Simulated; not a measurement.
# Cl2N2Hf2, PBEsol with spin-orbit coupling: a self-consistent calculation at fixed positions

Program: an electronic-structure code (development build), plane waves with its own PAW datasets. The cell is a known structure type with other elements put in, at an estimated volume. It was generated, and needn't be a real material.

## Input

Lengths are in Å, energies in eV and positions fractional. Keys for the starting density, mixing and convergence are left out.

```yaml
crystal:
  lattice:
    - [1.833005, 3.174855, 0.0]
    - [-1.833005, 3.174855, 0.0]
    - [0.0, -2.11657, 9.382977]
  atoms:
    - { symbol: Cl, position: [0.3868, 0.3868, 0.1604] }
    - { symbol: Cl, position: [0.6132, 0.6132, 0.8396] }
    - { symbol: "N", position: [0.2039, 0.2039, 0.6117] }
    - { symbol: "N", position: [0.7961, 0.7961, 0.3883] }
    - { symbol: Hf, position: [0.1194, 0.1194, 0.3582] }
    - { symbol: Hf, position: [0.8806, 0.8806, 0.6418] }
kpoints:
  mp_grid: { grid: [6, 6, 2], shift: [0.0, 0.0, 0.0] }
magnetization:
  noncollinear: true
  spin_orbit: true
scf:
  occupations: { method: cold, width: 0.0709 }
hamiltonian:
  pseudopotentials: { kind: paw_fr }
  xc: pbesol
basis:
  ecutwfc: 420
```

## Result

- Free energy: -34121.7608 eV per cell, -5686.9601 eV per atom (its zero depends on the PAW datasets)
- Energy extrapolated to zero smearing: -34121.7608 eV per cell
- Valence electrons: 76
- k-points at the start of the run: 26
- Spin: spinor wavefunctions, with every site's spin moment under 0.01 μB

Electrons near each atom are the smooth valence density's integral over a sphere (radii in Å: Cl 1.28, N 1.02, Hf 1.40). The spheres may overlap, only waves up to 11 Å⁻¹ are summed, and the values aren't ionic charges.

| Atom | Electrons |
|---|---|
| Cl 1 | 6.19 |
| Cl 2 | 6.19 |
| N 3 | 4.97 |
| N 4 | 4.97 |
| Hf 5 | 24.07 |
| Hf 6 | 24.07 |

Long-wave Fourier components of the smooth valence density, as its integral over the cell times exp(-iG·r), in electrons:

| h k l | d, Å | Re | Im |
|---|---|---|---|
| 0 0 1 | 9.383 | -31.3 | 0.00 |
| 0 0 2 | 4.691 | -12.0 | 0.00 |
| 1 0 0 | 3.155 | 22.6 | 0.00 |
| 0 1 0 | 3.155 | 22.6 | 0.00 |
| 1 1 -1 | 3.155 | 22.6 | 0.00 |
| 0 0 3 | 3.128 | 28.1 | 0.00 |
| 1 0 -1 | 3.097 | -2.53 | 0.00 |
| 0 1 -1 | 3.097 | -2.53 | 0.00 |
| 1 1 0 | 3.097 | -2.53 | 0.00 |
| 0 1 1 | 2.894 | -37.1 | 0.00 |
| 1 0 1 | 2.894 | -37.1 | 0.00 |
| 1 1 -2 | 2.894 | -37.1 | 0.00 |
| 0 1 -2 | 2.765 | -14.7 | 0.00 |
| 1 0 -2 | 2.765 | -14.7 | 0.00 |

This state isn't known to be the ground state.
